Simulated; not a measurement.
# Ge7Cd2, r2SCAN: a self-consistent calculation at fixed positions

Program: an electronic-structure code (development build), plane waves with its own PAW datasets. The cell is a crystal's, with a point defect. It was generated, and needn't be a real material.

## Input

Lengths are in Å, energies in eV and positions fractional. Keys for the starting density, mixing and convergence are left out.

```yaml
crystal:
  lattice:
    - [2.867708, 5.022927, -0.018271]
    - [-2.818875, 4.994734, -0.111815]
    - [0.075038, -3.412532, 5.780567]
  atoms:
    - { symbol: Ge, position: [0.556489, 0.916768, 0.708026] }
    - { symbol: Ge, position: [0.209494, 0.586813, 0.734219] }
    - { symbol: Ge, position: [0.413206, 0.04904, 0.289672] }
    - { symbol: Ge, position: [0.83577, 0.407013, 0.289477] }
    - { symbol: Ge, position: [0.032871, 0.803503, 0.258576] }
    - { symbol: Cd, position: [0.369324, 0.361353, 0.091418] }
    - { symbol: Cd, position: [0.606229, 0.658794, 0.887639] }
    - { symbol: Ge, position: [0.166061, 0.118754, 0.445458] }
    - { symbol: Ge, position: [0.864129, 0.875677, 0.521031] }
kpoints:
  mp_grid: { grid: [4, 4, 3], shift: [0.0, 0.0, 0.0] }
magnetization:
  spin_polarized: false
scf:
  occupations: { method: fermi_dirac }
  lower_state_search: "off"
hamiltonian:
  pseudopotentials: { kind: paw }
  xc: r2scan
basis:
  ecutwfc: 500
```

## Result

- Free energy: -46641.3207 eV per cell, -5182.3690 eV per atom (its zero depends on the PAW datasets)
- Energy extrapolated to zero smearing: -46641.2562 eV per cell
- Valence electrons: 138
- k-points at the start of the run: 26
- Spin: not polarised

Electrons near each atom are the smooth valence density's integral over a sphere (radii in Å: Ge 1.40, Cd 1.40). The spheres may overlap, only waves up to 11 Å⁻¹ are summed, and the values aren't ionic charges.

| Atom | Electrons |
|---|---|
| Ge 1 | 13.43 |
| Ge 2 | 13.30 |
| Ge 3 | 13.74 |
| Ge 4 | 13.46 |
| Ge 5 | 13.87 |
| Cd 6 | 19.04 |
| Cd 7 | 19.26 |
| Ge 8 | 14.89 |
| Ge 9 | 13.70 |

Long-wave Fourier components of the smooth valence density, as its integral over the cell times exp(-iG·r), in electrons:

| h k l | d, Å | Re | Im |
|---|---|---|---|
| 0 0 1 | 5.734 | -6.94 | -12.8 |
| 1 1 -1 | 4.842 | 4.26 | 5.44 |
| 1 0 0 | 4.791 | -11.5 | -8.96 |
| 0 1 0 | 4.681 | 2.59 | 14.5 |
| 0 1 -1 | 4.349 | -4.23 | 6.05 |
| 1 1 0 | 4.279 | -19.3 | 4.95 |
| 1 0 -1 | 4.272 | -20.0 | 15.7 |
| 1 1 -2 | 3.305 | -36.5 | 0.40 |
| 1 0 1 | 3.276 | -33.3 | -18.1 |
| 0 1 1 | 3.174 | -54.6 | -7.00 |
| 2 1 -1 | 2.892 | 25.4 | -2.14 |
| 0 1 -2 | 2.875 | 12.0 | -13.4 |
| 0 0 2 | 2.867 | -19.5 | 7.97 |
| 1 2 -1 | 2.865 | 21.9 | -12.7 |

This state isn't known to be the ground state.
